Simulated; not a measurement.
# Na4O8Co2Ge2, a composed functional: a self-consistent calculation at fixed positions

Program: an electronic-structure code (development build), plane waves with its own PAW datasets. The cell is strained, with displaced atoms. It was generated, and needn't be a real material.

## Input

Lengths are in Å, energies in eV and positions fractional. Keys for the starting density, mixing and convergence are left out.

```yaml
crystal:
  lattice:
    - [5.420547, -0.046797, -0.027778]
    - [-0.064085, 7.285313, 0.030459]
    - [-0.029228, 0.023784, 5.644044]
  atoms:
    - { symbol: Na, position: [0.48103, 0.25593, 0.323054] }
    - { symbol: Na, position: [0.007575, 0.745475, 0.674679] }
    - { symbol: O, position: [0.917605, 0.210339, 0.381225] }
    - { symbol: O, position: [0.421737, 0.715022, 0.602395] }
    - { symbol: O, position: [0.432109, 0.550843, 0.141225] }
    - { symbol: O, position: [0.925916, 0.042477, 0.865551] }
    - { symbol: O, position: [0.354199, 0.960323, 0.207173] }
    - { symbol: O, position: [0.845884, 0.467294, 0.776697] }
    - { symbol: Na, position: [0.980386, 0.487548, 0.194743] }
    - { symbol: Na, position: [0.496414, 0.980784, 0.822832] }
    - { symbol: Co, position: [0.035836, 0.992636, 0.211691] }
    - { symbol: Co, position: [0.513075, 0.493039, 0.79015] }
    - { symbol: O, position: [0.82789, 0.763465, 0.272838] }
    - { symbol: O, position: [0.333105, 0.270639, 0.7241] }
    - { symbol: Ge, position: [0.98484, 0.249345, 0.662321] }
    - { symbol: Ge, position: [0.528752, 0.741887, 0.30558] }
kpoints:
  mp_grid: { grid: [4, 3, 3], shift: [0.0, 0.0, 0.5] }
magnetization:
  spin_polarized: false
scf:
  occupations: { method: fermi_dirac }
  lower_state_search: "off"
hamiltonian:
  pseudopotentials: { kind: paw }
  xc:
    exchange: { pbe: { weight: 1.0, kappa: 1.14, mu: 0.146 } }
    correlation: lyp
basis:
  ecutwfc: 420
```

## Result

- Free energy: -29137.7387 eV per cell, -1821.1087 eV per atom (its zero depends on the PAW datasets)
- Energy extrapolated to zero smearing: -29137.3701 eV per cell
- Valence electrons: 146
- k-points at the start of the run: 19
- Spin: not polarised

Electrons near each atom are the smooth valence density's integral over a sphere (radii in Å: Na 1.40, O 0.95, Co 1.39, Ge 1.40). The spheres may overlap, only waves up to 11 Å⁻¹ are summed, and the values aren't ionic charges.

| Atom | Electrons |
|---|---|
| Na 1 | 8.35 |
| Na 2 | 8.38 |
| O 3 | 5.82 |
| O 4 | 5.70 |
| O 5 | 5.70 |
| O 6 | 5.60 |
| O 7 | 5.71 |
| O 8 | 5.68 |
| Na 9 | 8.40 |
| Na 10 | 8.40 |
| Co 11 | 17.10 |
| Co 12 | 17.01 |
| O 13 | 5.83 |
| O 14 | 5.64 |
| Ge 15 | 14.38 |
| Ge 16 | 14.99 |

Long-wave Fourier components of the smooth valence density, as its integral over the cell times exp(-iG·r), in electrons:

| h k l | d, Å | Re | Im |
|---|---|---|---|
| 0 1 0 | 7.284 | -1.21 | 1.00 |
| 0 0 1 | 5.644 | -4.53 | -1.94 |
| 1 0 0 | 5.420 | -0.78 | 1.17 |
| 0 1 1 | 4.479 | 17.0 | -16.5 |
| 0 1 -1 | 4.444 | -13.4 | 20.7 |
| 1 -1 0 | 4.385 | 22.2 | 8.15 |
| 1 1 0 | 4.312 | 17.7 | -22.7 |
| 1 0 -1 | 3.929 | -0.85 | 4.76 |
| 1 0 1 | 3.889 | -4.93 | -6.55 |
| 0 2 0 | 3.642 | 4.64 | 0.64 |
| 1 -1 -1 | 3.485 | 5.23 | -3.70 |
| 1 -1 1 | 3.441 | 2.72 | -10.7 |
| 1 1 -1 | 3.432 | 6.38 | 1.75 |
| 1 1 1 | 3.421 | -1.02 | 7.23 |

This state isn't known to be the ground state.
